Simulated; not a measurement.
# Cr2Sb4, a composed functional: a self-consistent calculation at fixed positions

Program: an electronic-structure code (development build), plane waves with its own PAW datasets. The cell is a known structure type with other elements put in, then strained and with its atoms displaced. It was generated, and needn't be a real material.

## Input

Lengths are in Å, energies in eV and positions fractional. Keys for the starting density, mixing and convergence are left out.

```yaml
crystal:
  lattice:
    - [0.09812, 2.736884, 4.788298]
    - [-0.036432, -5.348437, -0.067917]
    - [4.540693, 2.705893, 0.109249]
  atoms:
    - { symbol: Cr, position: [0.924388, 0.904045, 0.960201] }
    - { symbol: Cr, position: [0.521167, 0.23078, 0.42574] }
    - { symbol: Sb, position: [0.925834, 0.278745, 0.697167] }
    - { symbol: Sb, position: [0.030223, 0.683051, 0.327726] }
    - { symbol: Sb, position: [0.500124, 0.890499, 0.901801] }
    - { symbol: Sb, position: [0.503271, 0.633544, 0.176155] }
kpoints:
  mp_grid: { grid: [2, 3, 3], shift: [0, 0, 0] }
magnetization:
  spin_polarized: false
scf:
  occupations: { method: fermi_dirac }
hamiltonian:
  pseudopotentials: { kind: paw }
  xc: { exchange: pbe, correlation: pbe, exx: { coeff: 0.154 } }
basis:
  ecutwfc: 420
```

## Result

The hybrid ran on the mesh above. Its free energy and density were then corrected to a 4×5×4 mesh, by adding the change that a PBE run showed between the two meshes.

- Free energy: -32691.3852 eV per cell, -5448.5642 eV per atom (its zero depends on the PAW datasets)
- Valence electrons: 88
- k-points at the start of the run: 10
- Spin: not polarised

Electrons near each atom are the smooth valence density's integral over a sphere (radii in Å: Cr 1.40, Sb 1.40). The spheres may overlap, only waves up to 11 Å⁻¹ are summed, and the values aren't ionic charges.

| Atom | Electrons |
|---|---|
| Cr 1 | 13.54 |
| Cr 2 | 13.46 |
| Sb 3 | 13.25 |
| Sb 4 | 13.35 |
| Sb 5 | 13.68 |
| Sb 6 | 13.56 |

Long-wave Fourier components of the smooth valence density, as the integral over the cell of the density times exp(-iG·r), in electrons:

| h k l | d, Å | Re | Im |
|---|---|---|---|
| 1 0 0 | 4.751 | -2.73 | 10.3 |
| 0 0 1 | 4.520 | 6.29 | -5.30 |
| 1 -1 1 | 4.227 | -2.93 | 10.7 |
| 1 -1 0 | 4.131 | -5.73 | 2.56 |
| 0 1 0 | 4.115 | 5.27 | 9.69 |
| 0 1 -1 | 4.099 | -1.67 | 8.97 |
| 1 0 1 | 3.331 | -7.93 | 12.5 |
| 1 0 -1 | 3.222 | 4.12 | -6.51 |
| 1 -2 1 | 2.673 | 1.70 | -6.22 |
| 2 -1 1 | 2.663 | 4.80 | -2.03 |
| 2 -1 0 | 2.611 | -0.81 | -1.73 |
| 1 1 0 | 2.598 | 3.38 | 5.15 |
| 1 -1 2 | 2.572 | 23.0 | -17.0 |
| 1 1 -1 | 2.568 | -12.1 | -4.43 |

This state isn't known to be the ground state. Spin polarisation was switched off, and a magnetic state may lie much lower.
